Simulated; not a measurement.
# P2Fe2C, PBE: a self-consistent calculation at fixed positions

Program: an electronic-structure code (development build), plane waves with its own PAW datasets. The cell is a known structure type with other elements put in, at an estimated volume. It was generated, and needn't be a real material.

## Input

Lengths are in Å, energies in eV and positions fractional. Keys for the starting density, mixing and convergence are left out.

```yaml
crystal:
  lattice:
    - [0.0, 3.551368, 0.0]
    - [3.551368, 0.0, 0.0]
    - [1.775684, 1.775684, -4.599274]
  atoms:
    - { symbol: P, position: [0.3643, 0.3643, 0.2714] }
    - { symbol: P, position: [0.6357, 0.6357, 0.7286] }
    - { symbol: Fe, position: [0.75, 0.25, 0.5] }
    - { symbol: Fe, position: [0.25, 0.75, 0.5] }
    - { symbol: C, position: [0.0, 0.0, 0.0] }
kpoints:
  mp_grid: { grid: [5, 5, 4], shift: [0.5, 0.5, 0.5] }
magnetization:
  spin_polarized: false
scf:
  occupations: { method: fermi_dirac }
  lower_state_search: "off"
hamiltonian:
  pseudopotentials: { kind: paw }
  xc: pbe
basis:
  ecutwfc: 420
```

## Result

- Free energy: -10718.0325 eV per cell, -2143.6065 eV per atom (its zero depends on the PAW datasets)
- Energy extrapolated to zero smearing: -10717.9729 eV per cell
- Valence electrons: 46
- k-points at the start of the run: 30
- Spin: not polarised

Electrons near each atom are the smooth valence density's integral over a sphere (radii in Å: P 1.39, Fe 1.40, C 1.06). The spheres may overlap, only waves up to 11 Å⁻¹ are summed, and the values aren't ionic charges.

| Atom | Electrons |
|---|---|
| P 1 | 5.75 |
| P 2 | 5.75 |
| Fe 3 | 17.16 |
| Fe 4 | 17.16 |
| C 5 | 3.03 |

Long-wave Fourier components of the smooth valence density, as its integral over the cell times exp(-iG·r), in electrons:

| h k l | d, Å | Re | Im |
|---|---|---|---|
| 0 0 1 | 4.599 | -25.3 | 0.00 |
| 0 1 0 | 3.313 | -0.37 | 0.00 |
| 0 1 1 | 3.313 | -0.37 | 0.00 |
| 1 0 0 | 3.313 | -0.37 | 0.00 |
| 1 0 1 | 3.313 | -0.37 | 0.00 |
| 1 1 1 | 2.511 | -16.7 | 0.00 |
| 1 -1 0 | 2.511 | -16.7 | 0.00 |
| 0 1 2 | 2.321 | 2.95 | 0.00 |
| 0 1 -1 | 2.321 | 2.95 | 0.00 |
| 1 0 2 | 2.321 | 2.95 | 0.00 |
| 1 0 -1 | 2.321 | 2.95 | 0.00 |
| 0 0 2 | 2.300 | 19.2 | 0.00 |
| 1 1 0 | 2.204 | 19.4 | 0.00 |
| 1 1 2 | 2.204 | 19.4 | 0.00 |

This state isn't known to be the ground state.
